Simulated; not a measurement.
# CoZn7S8, PBE +U: a self-consistent calculation at fixed positions

Program: an electronic-structure code (development build), plane waves with its own PAW datasets. The cell is a crystal's, with a point defect. It was generated, and needn't be a real material.

## Input

Lengths are in Å, energies in eV and positions fractional. Keys for the starting density, mixing and convergence are left out.

```yaml
crystal:
  lattice:
    - [0.0, 5.41020912, 5.41020912]
    - [5.41020912, 0.0, 5.41020912]
    - [5.41020912, 5.41020912, 0.0]
  atoms:
    - { symbol: Co, position: [0.0, 0.0, 0.0], spin: 3.0 }
    - { symbol: Zn, position: [0.0, 0.0, 0.5] }
    - { symbol: Zn, position: [0.0, 0.5, 0.0] }
    - { symbol: Zn, position: [0.0, 0.5, 0.5] }
    - { symbol: Zn, position: [0.5, 0.0, 0.0] }
    - { symbol: Zn, position: [0.5, 0.0, 0.5] }
    - { symbol: Zn, position: [0.5, 0.5, 0.0] }
    - { symbol: Zn, position: [0.5, 0.5, 0.5] }
    - { symbol: S, position: [0.125, 0.125, 0.125] }
    - { symbol: S, position: [0.125, 0.125, 0.625] }
    - { symbol: S, position: [0.125, 0.625, 0.125] }
    - { symbol: S, position: [0.125, 0.625, 0.625] }
    - { symbol: S, position: [0.625, 0.125, 0.125] }
    - { symbol: S, position: [0.625, 0.125, 0.625] }
    - { symbol: S, position: [0.625, 0.625, 0.125] }
    - { symbol: S, position: [0.625, 0.625, 0.625] }
kpoints:
  mp_grid: { grid: [3, 3, 3], shift: [0.0, 0.0, 0.0] }
magnetization:
  spin_polarized: true
scf:
  occupations: { method: gaussian, width: 0.0192 }
hamiltonian:
  pseudopotentials: { kind: paw }
  xc: pbe
  hubbard:
    projectors: all-electron-ortho-atomic
    sites: [{ species: Co, l: d, u_eff: 5.61 }]
basis:
  ecutwfc: 420
```

## Result

- Free energy: -35586.0768 eV per cell, -2224.1298 eV per atom (its zero depends on the PAW datasets)
- Energy extrapolated to zero smearing: -35586.0768 eV per cell
- Valence electrons: 149
- k-points at the start of the run: 4
- Spin: collinear
- Total spin moment of the cell: about 3.0 μB

Electrons near each atom are the smooth valence density's integral over a sphere (radii in Å: Co 1.39, Zn 1.40, S 1.32). The spheres may overlap, only waves up to 11 Å⁻¹ are summed, and the values aren't ionic charges. The spin moments are the program's own, from other spheres that don't overlap.

| Atom | Electrons | Spin moment, μB |
|---|---|---|
| Co 1 | 16.31 | 2.56 |
| Zn 2 | 11.45 | 0.00 |
| Zn 3 | 11.45 | 0.00 |
| Zn 4 | 11.45 | 0.00 |
| Zn 5 | 11.45 | 0.00 |
| Zn 6 | 11.45 | 0.00 |
| Zn 7 | 11.45 | 0.00 |
| Zn 8 | 11.46 | 0.00 |
| S 9 | 5.47 | 0.03 |
| S 10 | 5.47 | 0.03 |
| S 11 | 5.47 | 0.03 |
| S 12 | 5.46 | 0.00 |
| S 13 | 5.47 | 0.03 |
| S 14 | 5.46 | 0.00 |
| S 15 | 5.46 | 0.00 |
| S 16 | 5.46 | 0.00 |

Eigenvalues of the Hubbard occupation matrices (spin up; spin down):

- Co 1 3d: 0.99 0.99 0.99 0.99 0.99; 0.12 0.12 0.12 0.99 0.99

Long-wave Fourier components of the smooth valence density, as its integral over the cell times exp(-iG·r), in electrons:

| h k l | d, Å | Re | Im |
|---|---|---|---|
| 0 1 0 | 6.247 | 4.74 | -0.01 |
| 1 0 0 | 6.247 | 4.74 | -0.01 |
| 1 1 1 | 6.247 | 4.74 | 0.01 |
| 0 0 1 | 6.247 | 4.74 | -0.01 |
| 0 1 1 | 5.410 | 4.65 | 0.00 |
| 1 0 1 | 5.410 | 4.65 | 0.00 |
| 1 1 0 | 5.410 | 4.65 | 0.00 |
| 1 2 1 | 3.826 | 4.36 | 0.00 |
| 2 1 1 | 3.826 | 4.36 | 0.00 |
| 0 1 -1 | 3.826 | 4.36 | 0.00 |
| 1 0 -1 | 3.826 | 4.36 | 0.00 |
| 1 1 2 | 3.826 | 4.36 | 0.00 |
| 1 -1 0 | 3.826 | 4.36 | 0.00 |
| 1 2 2 | 3.263 | 4.15 | 0.01 |

This state isn't known to be the ground state.
